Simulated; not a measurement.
# Nb, PBE with spin-orbit coupling: a self-consistent calculation at fixed positions

Program: an electronic-structure code (development build), plane waves with its own PAW datasets. The cell is a known structure type with other elements put in, then strained and with its atoms displaced. It was generated, and needn't be a real material.

## Input

Lengths are in Å, energies in eV and positions fractional. Keys for the starting density, mixing and convergence are left out.

```yaml
crystal:
  lattice:
    - [-1.741196, 1.72833, 1.657051]
    - [1.756279, -1.658465, 1.602269]
    - [1.698037, 1.615307, -1.587186]
  atoms:
    - { symbol: Nb, position: [0.030988, 0.060784, 0.985488], spin: 1, spin_axis: [0.59991, 0.57068, -0.56074] }
kpoints:
  mp_grid: { grid: [7, 7, 7], shift: [0.5, 0.5, 0.0] }
magnetization:
  noncollinear: true
  spin_orbit: true
scf:
  occupations: { method: gaussian, width: 0.0301 }
hamiltonian:
  pseudopotentials: { kind: paw_fr }
  xc: pbe
basis:
  ecutwfc: 420
```

## Result

- Free energy: -4553.2573 eV per cell, -4553.2573 eV per atom (its zero depends on the PAW datasets)
- Energy extrapolated to zero smearing: -4553.2568 eV per cell
- Valence electrons: 13
- k-points at the start of the run: 172
- Spin: spinor wavefunctions, with every site's spin moment under 0.01 μB

Electrons near each atom are the smooth valence density's integral over a sphere (radii in Å: Nb 1.40). The spheres may overlap, only waves up to 11 Å⁻¹ are summed, and the values aren't ionic charges.

| Atom | Electrons |
|---|---|
| Nb 1 | 11.42 |

Long-wave Fourier components of the smooth valence density, as its integral over the cell times exp(-iG·r), in electrons:

| h k l | d, Å | Re | Im |
|---|---|---|---|
| 1 -1 0 | 2.432 | 5.07 | 0.96 |
| 1 0 0 | 2.383 | 4.90 | -0.97 |
| 0 1 0 | 2.381 | 4.62 | -1.86 |
| 0 0 1 | 2.371 | 4.90 | 0.45 |
| 1 0 -1 | 2.358 | 4.71 | -1.38 |
| 0 1 -1 | 2.284 | 4.14 | -2.12 |
| 1 -1 -1 | 1.727 | 2.67 | 0.26 |
| 1 -1 1 | 1.670 | 2.38 | 0.68 |
| 1 1 -1 | 1.629 | 1.81 | -1.43 |
| 2 -1 -1 | 1.406 | 1.43 | -0.14 |
| 2 -1 0 | 1.395 | 1.41 | -0.01 |
| 1 -2 0 | 1.394 | 1.19 | 0.76 |
| 0 1 1 | 1.391 | 1.32 | -0.40 |
| 1 0 1 | 1.376 | 1.31 | -0.14 |

This state isn't known to be the ground state.
